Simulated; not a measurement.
# Pd2Sb2Mn2S, PBE: a self-consistent calculation at fixed positions

Program: an electronic-structure code (development build), plane waves with its own PAW datasets. The cell is a crystal's, with a point defect. It was generated, and needn't be a real material.

## Input

Lengths are in Å, energies in eV and positions fractional. Keys for the starting density, mixing and convergence are left out.

```yaml
crystal:
  lattice:
    - [-3.346891, 6.734522, 3.258258]
    - [3.162312, -0.070639, 3.214956]
    - [3.103932, 3.251911, -0.012259]
  atoms:
    - { symbol: Pd, position: [0.251046, 0.754679, 0.491969], spin: 1, spin_axis: [0.69045, 0.72337, -0.00273] }
    - { symbol: Pd, position: [0.746807, 0.201103, 0.508062], spin: -1, spin_axis: [0.69045, 0.72337, -0.00273] }
    - { symbol: Sb, position: [0.962521, 0.006823, 0.01388] }
    - { symbol: Sb, position: [0.478126, 0.477698, 0.992558] }
    - { symbol: Mn, position: [0.115897, 0.378328, 0.234299], spin: 4.5, spin_axis: [0.69045, 0.72337, -0.00273] }
    - { symbol: Mn, position: [0.614906, 0.86223, 0.220796], spin: -4.5, spin_axis: [0.69045, 0.72337, -0.00273] }
    - { symbol: S, position: [0.368425, 0.155862, 0.646942] }
kpoints:
  mp_grid: { grid: [3, 5, 5], shift: [0.0, 0.5, 0.0] }
magnetization:
  noncollinear: true
  spin_orbit: false
scf:
  occupations: { method: cold, width: 0.0118 }
hamiltonian:
  pseudopotentials: { kind: paw }
  xc: pbe
basis:
  ecutwfc: 420
```

## Result

- Free energy: -35612.8392 eV per cell, -5087.5485 eV per atom (its zero depends on the PAW datasets)
- Energy extrapolated to zero smearing: -35612.8392 eV per cell
- Valence electrons: 102
- k-points at the start of the run: 38
- Spin: spinor wavefunctions
- Total spin moment of the cell: about (-0.1, -0.1, 0.0) μB

Electrons near each atom are the smooth valence density's integral over a sphere (radii in Å: Pd 1.40, Sb 1.40, Mn 1.40, S 1.32). The spheres may overlap, only waves up to 11 Å⁻¹ are summed, and the values aren't ionic charges. The spin moments are the program's own, under a smooth weight round each atom that overlaps its neighbours', so an atom can show some of a neighbour's spin and they needn't add up to the total.

| Atom | Electrons | Spin moment (x, y, z), μB |
|---|---|---|
| Pd 1 | 17.24 | 0.02, 0.02, 0.00 |
| Pd 2 | 17.16 | -0.09, -0.09, 0.00 |
| Sb 3 | 13.07 | -0.03, -0.03, 0.00 |
| Sb 4 | 13.18 | 0.01, 0.01, 0.00 |
| Mn 5 | 14.11 | 2.38, 2.49, -0.01 |
| Mn 6 | 14.22 | -2.34, -2.45, 0.01 |
| S 7 | 5.33 | -0.02, -0.02, 0.00 |

Long-wave Fourier components of the smooth valence density, as its integral over the cell times exp(-iG·r), in electrons:

| h k l | d, Å | Re | Im |
|---|---|---|---|
| 1 0 0 | 7.641 | -4.24 | -2.57 |
| 1 0 1 | 3.932 | 1.76 | -0.14 |
| 0 1 0 | 3.904 | 5.87 | -3.48 |
| 2 0 0 | 3.821 | -5.27 | -12.4 |
| 0 1 1 | 3.796 | -0.66 | 1.36 |
| 1 -1 0 | 3.786 | -5.96 | 26.2 |
| 0 0 1 | 3.698 | -4.99 | -20.5 |
| 1 1 1 | 3.678 | -9.91 | 19.8 |
| 2 0 1 | 3.325 | 19.7 | -0.77 |
| 1 1 0 | 3.232 | 17.8 | 6.41 |
| 1 -1 -1 | 3.177 | 18.1 | 3.16 |
| 2 -1 0 | 3.041 | -7.36 | 5.46 |
| 2 1 1 | 2.979 | 3.06 | -0.81 |
| 1 0 -1 | 2.938 | 0.08 | 5.03 |

This state isn't known to be the ground state.
